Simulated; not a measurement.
# Na2, PBE: a self-consistent calculation at fixed positions

Program: an electronic-structure code (development build), plane waves with its own PAW datasets. The cell is strained, with displaced atoms. It was generated, and needn't be a real material.

## Input

Lengths are in Å, energies in eV and positions fractional. Keys for the starting density, mixing and convergence are left out.

```yaml
crystal:
  lattice:
    - [-0.065648, 4.293804, 4.166717]
    - [2.129017, -2.162757, 2.06639]
    - [2.144824, 2.137837, -2.107117]
  atoms:
    - { symbol: Na, position: [0.009256, 0.010705, 0.008568] }
    - { symbol: Na, position: [0.483619, 0.503341, 0.446012] }
kpoints:
  mp_grid: { grid: [3, 5, 5], shift: [0.5, 0.0, 0.5] }
magnetization:
  spin_polarized: false
scf:
  occupations: { method: fermi_dirac }
  lower_state_search: "off"
hamiltonian:
  pseudopotentials: { kind: paw }
  xc: pbe
basis:
  ecutwfc: 420
```

## Result

- Free energy: -2972.8201 eV per cell, -1486.4100 eV per atom (its zero depends on the PAW datasets)
- Energy extrapolated to zero smearing: -2972.8010 eV per cell
- Valence electrons: 18
- k-points at the start of the run: 38
- Spin: not polarised

Electrons near each atom are the smooth valence density's integral over a sphere (radii in Å: Na 1.40). The spheres may overlap, only waves up to 11 Å⁻¹ are summed, and the values aren't ionic charges.

| Atom | Electrons |
|---|---|
| Na 1 | 8.21 |
| Na 2 | 8.21 |

Long-wave Fourier components of the smooth valence density, as its integral over the cell times exp(-iG·r), in electrons:

| h k l | d, Å | Re | Im |
|---|---|---|---|
| 1 0 0 | 5.979 | 0.03 | -1.31 |
| 0 0 1 | 3.488 | 0.39 | -2.70 |
| 0 1 0 | 3.469 | -0.01 | -0.32 |
| 1 -1 0 | 3.048 | 13.3 | 0.88 |
| 1 0 -1 | 3.013 | 13.1 | -1.58 |
| 1 0 1 | 3.012 | 12.6 | 2.10 |
| 0 1 -1 | 2.995 | 12.8 | -2.42 |
| 2 0 0 | 2.990 | 13.0 | 0.58 |
| 1 1 0 | 2.956 | 13.1 | -0.28 |
| 1 -1 1 | 2.711 | 0.66 | -3.13 |
| 1 1 -1 | 2.646 | 0.19 | 1.15 |
| 2 -1 0 | 2.305 | 0.14 | -1.60 |
| 2 0 -1 | 2.270 | 0.04 | 0.41 |
| 2 0 1 | 2.269 | 0.76 | -4.00 |

This state isn't known to be the ground state.
